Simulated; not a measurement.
# S2C2O6, HSE06: a self-consistent calculation at fixed positions

Program: an electronic-structure code (development build), plane waves with its own PAW datasets. The cell is a known structure type with other elements put in, at an estimated volume. It was generated, and needn't be a real material.

## Input

Lengths are in Å, energies in eV and positions fractional. Keys for the starting density, mixing and convergence are left out.

```yaml
crystal:
  lattice:
    - [5.130951, 0.0, 0.0]
    - [-2.565476, 4.443536, 0.0]
    - [0.0, -2.962354, 5.520373]
  atoms:
    - { symbol: S, position: [0.0, 0.0, 0.0] }
    - { symbol: S, position: [0.5, 0.0, 0.5] }
    - { symbol: C, position: [0.25, 0.5, 0.75] }
    - { symbol: C, position: [0.75, 0.5, 0.25] }
    - { symbol: O, position: [0.5181, 0.5, 0.75] }
    - { symbol: O, position: [0.25, 0.7681, 0.75] }
    - { symbol: O, position: [0.9819, 0.2319, 0.75] }
    - { symbol: O, position: [0.4819, 0.5, 0.25] }
    - { symbol: O, position: [0.75, 0.2319, 0.25] }
    - { symbol: O, position: [0.0181, 0.7681, 0.25] }
kpoints:
  mp_grid: { grid: [3, 3, 2], shift: [0, 0, 0] }
magnetization:
  spin_polarized: false
scf:
  occupations: { method: gaussian, width: 0.1608 }
hamiltonian:
  pseudopotentials: { kind: paw }
  xc: hse06
basis:
  ecutwfc: 420
```

## Result

The hybrid ran on the mesh above. Its free energy and density were then corrected to a 4×5×3 mesh, by adding the change that a PBE run showed between the two meshes.

- Free energy: -5692.2728 eV per cell, -569.2273 eV per atom (its zero depends on the PAW datasets)
- Valence electrons: 56
- k-points at the start of the run: 8
- Spin: not polarised

Electrons near each atom are the smooth valence density's integral over a sphere (radii in Å: S 1.32, C 1.06, O 0.95). The spheres may overlap, only waves up to 11 Å⁻¹ are summed, and the values aren't ionic charges.

| Atom | Electrons |
|---|---|
| S 1 | 4.65 |
| S 2 | 4.65 |
| C 3 | 4.96 |
| C 4 | 4.96 |
| O 5 | 5.71 |
| O 6 | 5.71 |
| O 7 | 5.71 |
| O 8 | 5.71 |
| O 9 | 5.71 |
| O 10 | 5.71 |

Long-wave Fourier components of the smooth valence density, as its integral over the cell times exp(-iG·r), in electrons:

| h k l | d, Å | Re | Im |
|---|---|---|---|
| 0 1 0 | 3.915 | -5.94 | 0.00 |
| 1 0 -1 | 3.915 | -5.96 | 0.00 |
| 1 -1 1 | 3.915 | -5.96 | 0.00 |
| 0 1 -2 | 3.029 | 15.5 | 0.00 |
| 1 0 1 | 3.029 | 15.6 | 0.00 |
| 1 -1 -1 | 3.029 | 15.6 | 0.00 |
| 0 0 2 | 2.760 | -24.2 | 0.00 |
| 1 0 -2 | 2.656 | -0.05 | 0.00 |
| 1 -1 2 | 2.656 | 0.06 | 0.00 |
| 1 1 -1 | 2.566 | -2.88 | 0.00 |
| 1 -2 1 | 2.566 | -2.88 | 0.00 |
| 2 -1 0 | 2.566 | -2.90 | 0.00 |
| 1 -2 0 | 2.326 | -15.8 | 0.00 |
| 1 1 0 | 2.326 | 15.8 | 0.00 |

This state isn't known to be the ground state.
